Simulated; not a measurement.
# Ho2Sn6, a composed functional: a self-consistent calculation at fixed positions

Program: an electronic-structure code (development build), plane waves with its own PAW datasets. The cell is strained, with displaced atoms. It was generated, and needn't be a real material.

## Input

Lengths are in Å, energies in eV and positions fractional. Keys for the starting density, mixing and convergence are left out.

```yaml
crystal:
  lattice:
    - [9.449388, -0.035952, 0.077294]
    - [-0.017976, 4.67425, 0.015348]
    - [0.038647, 0.015348, 4.633463]
  atoms:
    - { symbol: Ho, position: [0.998783, 0.998571, 0.984243] }
    - { symbol: Ho, position: [0.506753, 0.992975, 0.992899] }
    - { symbol: Sn, position: [0.997989, 0.486469, 0.490207] }
    - { symbol: Sn, position: [0.496314, 0.503239, 0.493455] }
    - { symbol: Sn, position: [0.247144, 0.984731, 0.506474] }
    - { symbol: Sn, position: [0.75092, 0.994229, 0.502802] }
    - { symbol: Sn, position: [0.256109, 0.501544, 0.004224] }
    - { symbol: Sn, position: [0.749425, 0.485312, 0.992655] }
kpoints:
  mp_grid: { grid: [2, 4, 4], shift: [0.0, 0.5, 0.5] }
magnetization:
  spin_polarized: false
scf:
  occupations: { method: fermi_dirac }
  lower_state_search: "off"
hamiltonian:
  pseudopotentials: { kind: paw }
  xc: { exchange: rpw86, correlation: pbe }
basis:
  ecutwfc: 420
```

## Result

- Free energy: -59210.9363 eV per cell, -7401.3670 eV per atom (its zero depends on the PAW datasets)
- Energy extrapolated to zero smearing: -59210.2931 eV per cell
- Valence electrons: 126
- k-points at the start of the run: 16
- Spin: not polarised

Electrons near each atom are the smooth valence density's integral over a sphere (radii in Å: Ho 1.40, Sn 1.40). The spheres may overlap, only waves up to 11 Å⁻¹ are summed, and the values aren't ionic charges.

| Atom | Electrons |
|---|---|
| Ho 1 | 18.99 |
| Ho 2 | 18.99 |
| Sn 3 | 12.26 |
| Sn 4 | 12.26 |
| Sn 5 | 12.25 |
| Sn 6 | 12.26 |
| Sn 7 | 12.24 |
| Sn 8 | 12.26 |

Long-wave Fourier components of the smooth valence density, as its integral over the cell times exp(-iG·r), in electrons:

| h k l | d, Å | Re | Im |
|---|---|---|---|
| 1 0 0 | 9.448 | -0.22 | 0.87 |
| 2 0 0 | 4.724 | 12.4 | 0.08 |
| 0 1 0 | 4.674 | 12.4 | 0.74 |
| 0 0 1 | 4.633 | 12.3 | 2.18 |
| 1 -1 0 | 4.202 | -0.91 | 2.66 |
| 1 0 1 | 4.187 | -1.27 | 1.62 |
| 1 1 0 | 4.177 | 2.37 | -0.63 |
| 1 0 -1 | 4.133 | -0.17 | 0.22 |
| 2 -1 0 | 3.336 | 11.0 | -2.23 |
| 2 0 1 | 3.336 | 11.2 | -0.33 |
| 2 1 0 | 3.310 | 11.1 | -2.71 |
| 0 1 1 | 3.301 | 11.0 | 2.76 |
| 2 0 -1 | 3.281 | 10.9 | -1.29 |
| 0 1 -1 | 3.280 | 11.1 | -3.86 |

This state isn't known to be the ground state.
